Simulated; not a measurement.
# Cl2B2N2H10, r2SCAN: a self-consistent calculation at fixed positions

Program: an electronic-structure code (development build), plane waves with its own PAW datasets. The cell is a slab in vacuum. It was generated, and needn't be a real material.

## Input

Lengths are in Å, energies in eV and positions fractional. Keys for the starting density, mixing and convergence are left out.

```yaml
crystal:
  lattice:
    - [4.45034, 0.0, 0.0]
    - [-0.032799, 8.247942, 0.0]
    - [0.0, 0.0, 21.11808453]
  atoms:
    - { symbol: Cl, position: [0.446622, 0.152587, 0.57277301] }
    - { symbol: Cl, position: [0.716319, 0.65086, 0.5062316] }
    - { symbol: B, position: [0.143306, 0.974477, 0.40249863] }
    - { symbol: B, position: [0.887348, 0.472391, 0.46365404] }
    - { symbol: "N", position: [0.947837, 0.047252, 0.4556636] }
    - { symbol: "N", position: [0.112112, 0.544214, 0.41166088] }
    - { symbol: H, position: [0.335595, 0.906379, 0.42838087] }
    - { symbol: H, position: [0.706354, 0.403937, 0.43870297] }
    - { symbol: H, position: [0.138544, 0.906449, 0.57808054] }
    - { symbol: H, position: [0.032154, 0.404901, 0.50244115] }
    - { symbol: H, position: [0.846293, 0.953818, 0.47810738] }
    - { symbol: H, position: [0.335143, 0.449193, 0.59750138] }
    - { symbol: H, position: [0.764404, 0.11735, 0.43602006] }
    - { symbol: H, position: [0.277238, 0.614786, 0.43042257] }
    - { symbol: H, position: [0.041573, 0.114264, 0.4857518] }
    - { symbol: H, position: [0.125897, 0.613442, 0.59021492] }
kpoints:
  mp_grid: { grid: [4, 3, 1], shift: [0.5, 0.0, 0.0] }
magnetization:
  spin_polarized: false
scf:
  occupations: { method: fermi_dirac }
  lower_state_search: "off"
hamiltonian:
  pseudopotentials: { kind: paw }
  xc: r2scan
efield:
  axis: 3
  dipole_correction: true
  amplitude: -0.183
basis:
  ecutwfc: 500
```

## Result

- Free energy: -3399.4050 eV per cell, -212.4628 eV per atom (its zero depends on the PAW datasets)
- Energy extrapolated to zero smearing: -3399.2550 eV per cell
- Valence electrons: 40
- k-points at the start of the run: 6
- Spin: not polarised

Electrons near each atom are the smooth valence density's integral over a sphere (radii in Å: Cl 1.28, B 1.15, N 1.02, H 0.66). The spheres may overlap, only waves up to 11 Å⁻¹ are summed, and the values aren't ionic charges.

| Atom | Electrons |
|---|---|
| Cl 1 | 6.00 |
| Cl 2 | 6.26 |
| B 3 | 2.92 |
| B 4 | 3.70 |
| N 5 | 5.66 |
| N 6 | 4.83 |
| H 7 | 0.82 |
| H 8 | 0.87 |
| H 9 | 0.38 |
| H 10 | 0.77 |
| H 11 | 0.94 |
| H 12 | 0.41 |
| H 13 | 0.83 |
| H 14 | 0.97 |
| H 15 | 1.09 |
| H 16 | 0.42 |

Long-wave Fourier components of the smooth valence density, as its integral over the cell times exp(-iG·r), in electrons:

| h k l | d, Å | Re | Im |
|---|---|---|---|
| 0 0 1 | 21.118 | -36.3 | -3.17 |
| 0 0 2 | 10.559 | 26.8 | 5.44 |
| 0 1 0 | 8.248 | -0.50 | -0.25 |
| 0 1 1 | 7.683 | 2.81 | 1.22 |
| 0 1 -1 | 7.683 | -1.67 | -1.11 |
| 0 0 3 | 7.039 | -14.6 | -6.37 |
| 0 1 2 | 6.500 | -4.36 | -1.50 |
| 0 1 -2 | 6.500 | 2.89 | 2.50 |
| 0 1 3 | 5.354 | 4.61 | 0.88 |
| 0 1 -3 | 5.354 | -2.75 | -3.51 |
| 0 0 4 | 5.279 | 3.52 | 6.10 |
| 1 0 0 | 4.450 | 5.80 | 0.21 |
| 0 1 4 | 4.447 | -3.62 | 0.67 |
| 0 1 -4 | 4.447 | 1.31 | 3.75 |

This state isn't known to be the ground state.
